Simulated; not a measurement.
# F6PtMn, PBE +U with spin-orbit coupling: a self-consistent calculation at fixed positions

Program: an electronic-structure code (development build), plane waves with its own PAW datasets. The cell is strained, with displaced atoms. It was generated, and needn't be a real material.

## Input

Lengths are in Å, energies in eV and positions fractional. Keys for the starting density, mixing and convergence are left out.

```yaml
crystal:
  lattice:
    - [5.012436, 0.015609, -0.014656]
    - [-2.4927, 4.274355, 0.01604]
    - [-0.02267, -2.845396, 4.676259]
  atoms:
    - { symbol: F, position: [0.307073, 0.903563, 0.7692] }
    - { symbol: F, position: [0.857532, 0.109736, 0.735312] }
    - { symbol: F, position: [0.624737, 0.486383, 0.752772] }
    - { symbol: F, position: [0.743636, 0.102901, 0.251632] }
    - { symbol: F, position: [0.129708, 0.919584, 0.242039] }
    - { symbol: F, position: [0.334375, 0.47848, 0.242108] }
    - { symbol: Pt, position: [0.020358, 0.989691, 0.987991] }
    - { symbol: Mn, position: [0.484626, 0.985648, 0.511638], spin: 4.5, spin_axis: [-0.00414, -0.51981, 0.85427] }
kpoints:
  mp_grid: { grid: [4, 5, 4], shift: [0.5, 0.5, 0.0] }
magnetization:
  noncollinear: true
  spin_orbit: true
scf:
  occupations: { method: gaussian, width: 0.2887 }
hamiltonian:
  pseudopotentials: { kind: paw_fr }
  xc: pbe
  hubbard:
    projectors: all-electron-ortho-atomic
    sites: [{ species: Mn, l: d, u_eff: 1.65 }]
basis:
  ecutwfc: 420
```

## Result

- Free energy: -21301.8170 eV per cell, -2662.7271 eV per atom (its zero depends on the PAW datasets)
- Energy extrapolated to zero smearing: -21301.8001 eV per cell
- Valence electrons: 75
- k-points at the start of the run: 80
- Spin: spinor wavefunctions
- Total spin moment of the cell: about (-4.2, -1.4, 2.1) μB

Electrons near each atom are the smooth valence density's integral over a sphere (radii in Å: F 0.96, Pt 1.40, Mn 1.40). The spheres may overlap, only waves up to 11 Å⁻¹ are summed, and the values aren't ionic charges. The spin moments are the program's own, under a smooth weight round each atom that overlaps its neighbours', so an atom can show some of a neighbour's spin and they needn't add up to the total.

| Atom | Electrons | Spin moment (x, y, z), μB |
|---|---|---|
| F 1 | 6.81 | -0.38, -0.12, 0.19 |
| F 2 | 6.77 | -0.27, -0.09, 0.14 |
| F 3 | 6.76 | -0.23, -0.08, 0.12 |
| F 4 | 6.70 | -0.18, -0.05, 0.09 |
| F 5 | 6.92 | -0.16, -0.05, 0.07 |
| F 6 | 6.82 | -0.21, -0.07, 0.11 |
| Pt 7 | 17.92 | -0.24, -0.04, 0.10 |
| Mn 8 | 15.28 | -3.34, -1.18, 1.74 |

Eigenvalues of the Hubbard occupation matrices (spin and orbital together):

- Mn 8 3d: 0.05 0.06 0.07 0.12 0.14 0.77 0.92 0.99 0.99 1.00

Long-wave Fourier components of the smooth valence density, as its integral over the cell times exp(-iG·r), in electrons:

| h k l | d, Å | Re | Im |
|---|---|---|---|
| 0 0 1 | 4.682 | 2.52 | 1.93 |
| 1 0 0 | 4.141 | -0.52 | -2.98 |
| 1 -1 0 | 4.132 | 1.34 | -0.93 |
| 0 1 -1 | 4.091 | 2.07 | -0.53 |
| 1 0 -1 | 3.696 | 29.4 | 1.25 |
| 1 -1 1 | 3.664 | 28.7 | -5.77 |
| 0 1 0 | 3.663 | 31.1 | -0.65 |
| 1 -1 -1 | 2.733 | 14.0 | -0.68 |
| 1 0 1 | 2.725 | 12.9 | -4.58 |
| 0 1 -2 | 2.710 | 13.6 | 3.30 |
| 2 -1 0 | 2.506 | 8.42 | -1.14 |
| 1 1 -1 | 2.487 | 3.82 | 0.14 |
| 1 -2 1 | 2.474 | 2.54 | -5.04 |
| 1 0 -2 | 2.361 | 0.02 | -3.18 |

This state isn't known to be the ground state.
